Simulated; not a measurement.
# TmSi2Ir2, a composed functional: a self-consistent calculation at fixed positions

Program: an electronic-structure code (development build), plane waves with its own PAW datasets. The cell is a known structure type with other elements put in, at an estimated volume. It was generated, and needn't be a real material.

## Input

Lengths are in Å, energies in eV and positions fractional. Keys for the starting density, mixing and convergence are left out.

```yaml
crystal:
  lattice:
    - [0.0, 4.10202, 0.0]
    - [4.10202, 0.0, 0.0]
    - [2.05101, 2.05101, -4.784911]
  atoms:
    - { symbol: Tm, position: [0.0, 0.0, 0.0] }
    - { symbol: Si, position: [0.375, 0.375, 0.25] }
    - { symbol: Si, position: [0.625, 0.625, 0.75] }
    - { symbol: Ir, position: [0.75, 0.25, 0.5] }
    - { symbol: Ir, position: [0.25, 0.75, 0.5] }
kpoints:
  mp_grid: { grid: [5, 5, 4], shift: [0.5, 0.5, 0.0] }
magnetization:
  spin_polarized: false
scf:
  occupations: { method: fermi_dirac }
  lower_state_search: "off"
hamiltonian:
  pseudopotentials: { kind: paw }
  xc: { exchange: { rpbe: 0.1, rpw86: 0.9 }, correlation: lda }
basis:
  ecutwfc: 420
```

## Result

- Free energy: -38571.3762 eV per cell, -7714.2752 eV per atom (its zero depends on the PAW datasets)
- Energy extrapolated to zero smearing: -38571.1937 eV per cell
- Valence electrons: 65
- k-points at the start of the run: 33
- Spin: not polarised

Electrons near each atom are the smooth valence density's integral over a sphere (radii in Å: Tm 1.40, Si 1.40, Ir 1.40). The spheres may overlap, only waves up to 11 Å⁻¹ are summed, and the values aren't ionic charges.

| Atom | Electrons |
|---|---|
| Tm 1 | 20.95 |
| Si 2 | 4.27 |
| Si 3 | 4.27 |
| Ir 4 | 16.39 |
| Ir 5 | 16.39 |

Long-wave Fourier components of the smooth valence density, as its integral over the cell times exp(-iG·r), in electrons:

| h k l | d, Å | Re | Im |
|---|---|---|---|
| 0 0 1 | 4.785 | -7.93 | 0.00 |
| 0 1 0 | 3.770 | 15.1 | 0.00 |
| 0 1 1 | 3.770 | 15.1 | 0.00 |
| 1 0 0 | 3.770 | 15.1 | 0.00 |
| 1 0 1 | 3.770 | 15.1 | 0.00 |
| 1 1 1 | 2.901 | -1.81 | 0.00 |
| 1 -1 0 | 2.901 | -1.81 | 0.00 |
| 0 1 2 | 2.518 | 15.0 | 0.00 |
| 0 1 -1 | 2.518 | 15.0 | 0.00 |
| 1 0 2 | 2.518 | 15.0 | 0.00 |
| 1 0 -1 | 2.518 | 15.0 | 0.00 |
| 1 1 0 | 2.480 | 30.0 | 0.00 |
| 1 1 2 | 2.480 | 30.0 | 0.00 |
| 1 -1 1 | 2.480 | 30.0 | 0.00 |

This state isn't known to be the ground state.
